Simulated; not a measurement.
# YbGe2Al2, a composed functional: a self-consistent calculation at fixed positions

Program: an electronic-structure code (development build), plane waves with its own PAW datasets. The cell is strained, with displaced atoms. It was generated, and needn't be a real material.

## Input

Lengths are in Å, energies in eV and positions fractional. Keys for the starting density, mixing and convergence are left out.

```yaml
crystal:
  lattice:
    - [2.019718, 3.65546, 0.07692]
    - [-2.094429, 3.698595, 0.046871]
    - [0.05073, 0.12066, 7.388931]
  atoms:
    - { symbol: Yb, position: [0.010282, 0.023445, 0.030818] }
    - { symbol: Ge, position: [0.406159, 0.323121, 0.724666] }
    - { symbol: Ge, position: [0.640032, 0.742666, 0.246129] }
    - { symbol: Al, position: [0.2854, 0.318428, 0.37537] }
    - { symbol: Al, position: [0.649052, 0.669716, 0.627884] }
kpoints:
  mp_grid: { grid: [3, 3, 1], shift: [0, 0, 0] }
magnetization:
  spin_polarized: false
scf:
  occupations: { method: gaussian, width: 0.0513 }
hamiltonian:
  pseudopotentials: { kind: paw }
  xc:
    exchange: pbe
    correlation: pbe
    exx: { coeff: 0.318, omega: 0.112 }
basis:
  ecutwfc: 420
```

## Result

The hybrid ran on the mesh above. Its free energy and density were then corrected to a 5×5×3 mesh, by adding the change that a PBE run showed between the two meshes.

- Free energy: -23462.8763 eV per cell, -4692.5753 eV per atom (its zero depends on the PAW datasets)
- Valence electrons: 58
- k-points at the start of the run: 5
- Spin: not polarised

Electrons near each atom are the smooth valence density's integral over a sphere (radii in Å: Yb 1.40, Ge 1.40, Al 1.40). The spheres may overlap, only waves up to 11 Å⁻¹ are summed, and the values aren't ionic charges.

| Atom | Electrons |
|---|---|
| Yb 1 | 22.11 |
| Ge 2 | 13.16 |
| Ge 3 | 13.26 |
| Al 4 | 2.12 |
| Al 5 | 2.10 |

Long-wave Fourier components of the smooth valence density, as its integral over the cell times exp(-iG·r), in electrons:

| h k l | d, Å | Re | Im |
|---|---|---|---|
| 0 0 1 | 7.385 | 16.8 | -4.42 |
| 0 0 2 | 3.693 | -4.19 | -10.9 |
| 1 1 0 | 3.675 | 7.33 | -0.64 |
| 0 1 0 | 3.622 | 11.9 | -1.55 |
| 1 0 0 | 3.558 | 1.67 | 1.02 |
| 1 1 1 | 3.335 | 0.41 | -2.13 |
| 0 1 1 | 3.256 | 35.9 | -8.14 |
| 0 1 -1 | 3.247 | -0.04 | 6.60 |
| 1 1 -1 | 3.247 | 34.0 | -8.38 |
| 1 0 1 | 3.242 | 30.8 | -5.26 |
| 1 0 -1 | 3.170 | 5.91 | 5.31 |
| 1 1 2 | 2.649 | 22.6 | -10.5 |
| 1 0 2 | 2.600 | 25.4 | -6.04 |
| 0 1 2 | 2.590 | 15.4 | -7.71 |

This state isn't known to be the ground state.
